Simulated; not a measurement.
# Ta2O5, a composed functional: a self-consistent calculation at fixed positions

Program: an electronic-structure code (development build), plane waves with its own PAW datasets. The cell is strained, with displaced atoms. It was generated, and needn't be a real material.

## Input

Lengths are in Å, energies in eV and positions fractional. Keys for the starting density, mixing and convergence are left out.

```yaml
crystal:
  lattice:
    - [2.49901361, 2.32623982, -0.02406883]
    - [2.58524996, -2.42213099, 0.00622337]
    - [1.79789927, 0.00229467, -5.63406492]
  atoms:
    - { symbol: Ta, position: [0.23017128, 0.22929553, 0.72547214] }
    - { symbol: Ta, position: [0.78665468, 0.78479897, 0.26785228] }
    - { symbol: O, position: [0.34567713, 0.01536542, 0.06920448] }
    - { symbol: O, position: [0.97348349, 0.63552871, 0.92777249] }
    - { symbol: O, position: [0.78166249, 0.40138821, 0.6738904] }
    - { symbol: O, position: [0.58178793, 0.23100248, 0.325206] }
    - { symbol: O, position: [0.19893851, 0.79144145, 0.50340299] }
kpoints:
  mp_grid: { grid: [5, 5, 3], shift: [0.0, 0.5, 0.5] }
magnetization:
  spin_polarized: false
scf:
  occupations: { method: fermi_dirac, width: 0.0371 }
  lower_state_search: "off"
hamiltonian:
  pseudopotentials: { kind: paw }
  xc: { exchange: b88, correlation: pbe }
basis:
  ecutwfc: 420
```

## Result

- Free energy: -22780.0847 eV per cell, -3254.2978 eV per atom (its zero depends on the PAW datasets)
- Energy extrapolated to zero smearing: -22780.0847 eV per cell
- Valence electrons: 56
- k-points at the start of the run: 38
- Spin: not polarised

Electrons near each atom are the smooth valence density's integral over a sphere (radii in Å: Ta 1.40, O 0.95). The spheres may overlap, only waves up to 11 Å⁻¹ are summed, and the values aren't ionic charges.

| Atom | Electrons |
|---|---|
| Ta 1 | 12.23 |
| Ta 2 | 11.89 |
| O 3 | 5.77 |
| O 4 | 5.73 |
| O 5 | 6.09 |
| O 6 | 5.96 |
| O 7 | 5.83 |

Long-wave Fourier components of the smooth valence density, as its integral over the cell times exp(-iG·r), in electrons:

| h k l | d, Å | Re | Im |
|---|---|---|---|
| 0 0 1 | 5.627 | -3.19 | 0.15 |
| 0 1 0 | 3.455 | 2.05 | 0.12 |
| 1 0 0 | 3.322 | 2.80 | -0.82 |
| 0 1 1 | 3.267 | 11.5 | -5.92 |
| 1 0 1 | 3.185 | 10.8 | 5.66 |
| 0 0 2 | 2.814 | -6.73 | -0.60 |
| 0 1 -1 | 2.702 | -6.66 | 8.71 |
| 1 0 -1 | 2.619 | -6.02 | -7.28 |
| 1 1 1 | 2.520 | -1.67 | -1.22 |
| 0 1 2 | 2.449 | -2.08 | 6.99 |
| 1 0 2 | 2.427 | -2.22 | -7.44 |
| 1 1 0 | 2.418 | -7.52 | 0.63 |
| 1 -1 0 | 2.373 | -2.41 | -14.2 |
| 1 1 2 | 2.198 | -3.33 | -1.21 |

This state isn't known to be the ground state.
